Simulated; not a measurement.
# W2Pd4O6, PBE: a self-consistent calculation at fixed positions

Program: an electronic-structure code (development build), plane waves with its own PAW datasets. The cell is a known structure type with other elements put in, at an estimated volume. It was generated, and needn't be a real material.

## Input

Lengths are in Å, energies in eV and positions fractional. Keys for the starting density, mixing and convergence are left out.

```yaml
crystal:
  lattice:
    - [4.047024, 0.0, 0.0]
    - [0.0, 9.459918, 0.0]
    - [0.0, 0.0, 3.227502]
  atoms:
    - { symbol: W, position: [0.25, 0.25, 0.369] }
    - { symbol: W, position: [0.75, 0.75, 0.631] }
    - { symbol: Pd, position: [0.75, 0.086, 0.82] }
    - { symbol: Pd, position: [0.75, 0.414, 0.82] }
    - { symbol: Pd, position: [0.25, 0.914, 0.18] }
    - { symbol: Pd, position: [0.25, 0.586, 0.18] }
    - { symbol: O, position: [0.75, 0.25, 0.453] }
    - { symbol: O, position: [0.25, 0.75, 0.547] }
    - { symbol: O, position: [0.25, 0.094, 0.869] }
    - { symbol: O, position: [0.25, 0.406, 0.869] }
    - { symbol: O, position: [0.75, 0.906, 0.131] }
    - { symbol: O, position: [0.75, 0.594, 0.131] }
kpoints:
  mp_grid: { grid: [5, 2, 6], shift: [0.0, 0.5, 0.5] }
magnetization:
  spin_polarized: false
scf:
  occupations: { method: gaussian, width: 0.0215 }
  lower_state_search: "off"
hamiltonian:
  pseudopotentials: { kind: paw }
  xc: pbe
basis:
  ecutwfc: 420
```

## Result

- Free energy: -52049.0731 eV per cell, -4337.4228 eV per atom (its zero depends on the PAW datasets)
- Energy extrapolated to zero smearing: -52049.0709 eV per cell
- Valence electrons: 136
- k-points at the start of the run: 9
- Spin: not polarised

Electrons near each atom are the smooth valence density's integral over a sphere (radii in Å: W 1.40, Pd 1.40, O 0.95). The spheres may overlap, only waves up to 11 Å⁻¹ are summed, and the values aren't ionic charges.

| Atom | Electrons |
|---|---|
| W 1 | 12.62 |
| W 2 | 12.62 |
| Pd 3 | 17.97 |
| Pd 4 | 17.97 |
| Pd 5 | 17.97 |
| Pd 6 | 17.97 |
| O 7 | 5.87 |
| O 8 | 5.87 |
| O 9 | 5.80 |
| O 10 | 5.80 |
| O 11 | 5.80 |
| O 12 | 5.80 |

Long-wave Fourier components of the smooth valence density, as its integral over the cell times exp(-iG·r), in electrons:

| h k l | d, Å | Re | Im |
|---|---|---|---|
| 0 2 0 | 4.730 | 4.69 | 0.00 |
| 1 1 0 | 3.721 | 8.70 | 0.00 |
| 1 -1 0 | 3.721 | -8.70 | 0.00 |
| 0 0 1 | 3.228 | 13.9 | 0.00 |
| 0 1 1 | 3.055 | 15.6 | 0.00 |
| 0 1 -1 | 3.055 | -15.6 | 0.00 |
| 0 2 1 | 2.666 | 28.5 | 0.00 |
| 0 2 -1 | 2.666 | 28.5 | 0.00 |
| 1 0 1 | 2.523 | -31.1 | 0.00 |
| 1 0 -1 | 2.523 | 31.1 | 0.00 |
| 1 3 0 | 2.487 | 28.3 | 0.00 |
| 1 -3 0 | 2.487 | -28.3 | 0.00 |
| 1 1 1 | 2.438 | 3.28 | 0.00 |
| 1 1 -1 | 2.438 | 3.28 | 0.00 |

This state isn't known to be the ground state.
